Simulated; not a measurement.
# Tl3Ag, a composed functional: a self-consistent calculation at fixed positions

Program: an electronic-structure code (development build), plane waves with its own PAW datasets. The cell is a known structure type with other elements put in, at an estimated volume. It was generated, and needn't be a real material.

## Input

Lengths are in Å, energies in eV and positions fractional. Keys for the starting density, mixing and convergence are left out.

```yaml
crystal:
  lattice:
    - [4.980253, 0.0, 0.0]
    - [0.0, 4.980253, 0.0]
    - [0.0, 0.0, 4.698352]
  atoms:
    - { symbol: Tl, position: [0.0, 0.5, 0.5] }
    - { symbol: Tl, position: [0.5, 0.0, 0.5] }
    - { symbol: Ag, position: [0.0, 0.0, 0.0] }
    - { symbol: Tl, position: [0.5, 0.5, 0.0] }
kpoints:
  mp_grid: { grid: [4, 4, 4], shift: [0.0, 0.0, 0.0] }
magnetization:
  spin_polarized: false
scf:
  occupations: { method: gaussian, width: 0.0321 }
  lower_state_search: "off"
hamiltonian:
  pseudopotentials: { kind: paw }
  xc: { exchange: slater, correlation: pbe }
basis:
  ecutwfc: 420
```

## Result

- Free energy: -40555.9254 eV per cell, -10138.9813 eV per atom (its zero depends on the PAW datasets)
- Energy extrapolated to zero smearing: -40555.9245 eV per cell
- Valence electrons: 58
- k-points at the start of the run: 18
- Spin: not polarised

Electrons near each atom are the smooth valence density's integral over a sphere (radii in Å: Tl 1.40, Ag 1.40). The spheres may overlap, only waves up to 11 Å⁻¹ are summed, and the values aren't ionic charges.

| Atom | Electrons |
|---|---|
| Tl 1 | 11.16 |
| Tl 2 | 11.16 |
| Ag 3 | 17.81 |
| Tl 4 | 11.17 |

Long-wave Fourier components of the smooth valence density, as its integral over the cell times exp(-iG·r), in electrons:

| h k l | d, Å | Re | Im |
|---|---|---|---|
| 0 1 0 | 4.980 | 6.16 | 0.00 |
| 1 0 0 | 4.980 | 6.16 | 0.00 |
| 0 0 1 | 4.698 | 6.16 | 0.00 |
| 1 1 0 | 3.522 | 5.94 | 0.00 |
| 1 -1 0 | 3.522 | 5.94 | 0.00 |
| 0 1 1 | 3.418 | 5.90 | 0.00 |
| 0 1 -1 | 3.418 | 5.90 | 0.00 |
| 1 0 1 | 3.418 | 5.90 | 0.00 |
| 1 0 -1 | 3.418 | 5.90 | 0.00 |
| 1 1 1 | 2.818 | 31.1 | 0.00 |
| 1 1 -1 | 2.818 | 31.1 | 0.00 |
| 1 -1 1 | 2.818 | 31.1 | 0.00 |
| 1 -1 -1 | 2.818 | 31.1 | 0.00 |
| 0 2 0 | 2.490 | 27.1 | 0.00 |

This state isn't known to be the ground state.
